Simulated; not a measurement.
# N3C2H7, PBE: a self-consistent calculation at fixed positions

Program: an electronic-structure code (development build), plane waves with its own PAW datasets. The system is an isolated atom, molecule or cluster in a periodic box.

## Input

Lengths are in Å, energies in eV and positions fractional. Keys for the starting density, mixing and convergence are left out.

```yaml
crystal:
  lattice:
    - [9.904113, 0.0, 0.0]
    - [0.0, 10.921609, 0.0]
    - [0.0, 0.0, 10.150178]
  atoms:
    - { symbol: "N", position: [0.530842472, 0.592818609, 0.561154743] }
    - { symbol: C, position: [0.496719624, 0.624422309, 0.423415658] }
    - { symbol: "N", position: [0.466740719, 0.487993565, 0.360657335] }
    - { symbol: "N", position: [0.530987665, 0.412160808, 0.44776208] }
    - { symbol: C, position: [0.536434655, 0.461072623, 0.579005346] }
    - { symbol: H, position: [0.43767743, 0.61875095, 0.612908371] }
    - { symbol: H, position: [0.397051517, 0.665342903, 0.418230859] }
    - { symbol: H, position: [0.570849962, 0.652377386, 0.375669477] }
    - { symbol: H, position: [0.369037975, 0.483953484, 0.360091596] }
    - { symbol: H, position: [0.476262984, 0.334657097, 0.44941216] }
    - { symbol: H, position: [0.46504124, 0.432839097, 0.639908404] }
    - { symbol: H, position: [0.630962025, 0.443384657, 0.615953362] }
kpoints:
  mp_grid: { grid: [1, 1, 1], shift: [0.0, 0.0, 0.0] }
magnetization:
  spin_polarized: false
scf:
  occupations: { method: fermi_dirac }
  lower_state_search: "off"
hamiltonian:
  pseudopotentials: { kind: paw }
  xc: pbe
basis:
  ecutwfc: 420
```

## Result

- Free energy: -1762.6435 eV per cell, -146.8870 eV per atom (its zero depends on the PAW datasets)
- Energy extrapolated to zero smearing: -1762.6435 eV per cell
- Valence electrons: 30
- k-points at the start of the run: 1
- Spin: not polarised

Electrons near each atom are the smooth valence density's integral over a sphere (radii in Å: N 1.02, C 1.06, H 0.66). The spheres may overlap, only waves up to 11 Å⁻¹ are summed, and the values aren't ionic charges.

| Atom | Electrons |
|---|---|
| N 1 | 5.41 |
| C 2 | 4.70 |
| N 3 | 5.51 |
| N 4 | 5.69 |
| C 5 | 5.09 |
| H 6 | 0.85 |
| H 7 | 0.89 |
| H 8 | 1.11 |
| H 9 | 1.08 |
| H 10 | 1.00 |
| H 11 | 1.03 |
| H 12 | 0.98 |

Long-wave Fourier components of the smooth valence density, as its integral over the cell times exp(-iG·r), in electrons:

| h k l | d, Å | Re | Im |
|---|---|---|---|
| 0 1 0 | 10.922 | -24.5 | 2.15 |
| 0 0 1 | 10.150 | -23.8 | -3.67 |
| 1 0 0 | 9.904 | -27.4 | 1.09 |
| 0 1 1 | 7.435 | 19.4 | 1.04 |
| 0 1 -1 | 7.435 | 19.1 | -4.60 |
| 1 1 0 | 7.337 | 22.9 | -2.87 |
| 1 -1 0 | 7.337 | 21.8 | 1.07 |
| 1 0 1 | 7.089 | 20.0 | 2.08 |
| 1 0 -1 | 7.089 | 23.6 | -4.70 |
| 1 1 1 | 5.946 | -16.4 | 0.12 |
| 1 1 -1 | 5.946 | -19.7 | 5.41 |
| 1 -1 1 | 5.946 | -15.4 | -3.08 |
| 1 -1 -1 | 5.946 | -18.9 | 2.12 |
| 0 2 0 | 5.461 | 12.2 | -1.45 |

This state isn't known to be the ground state.
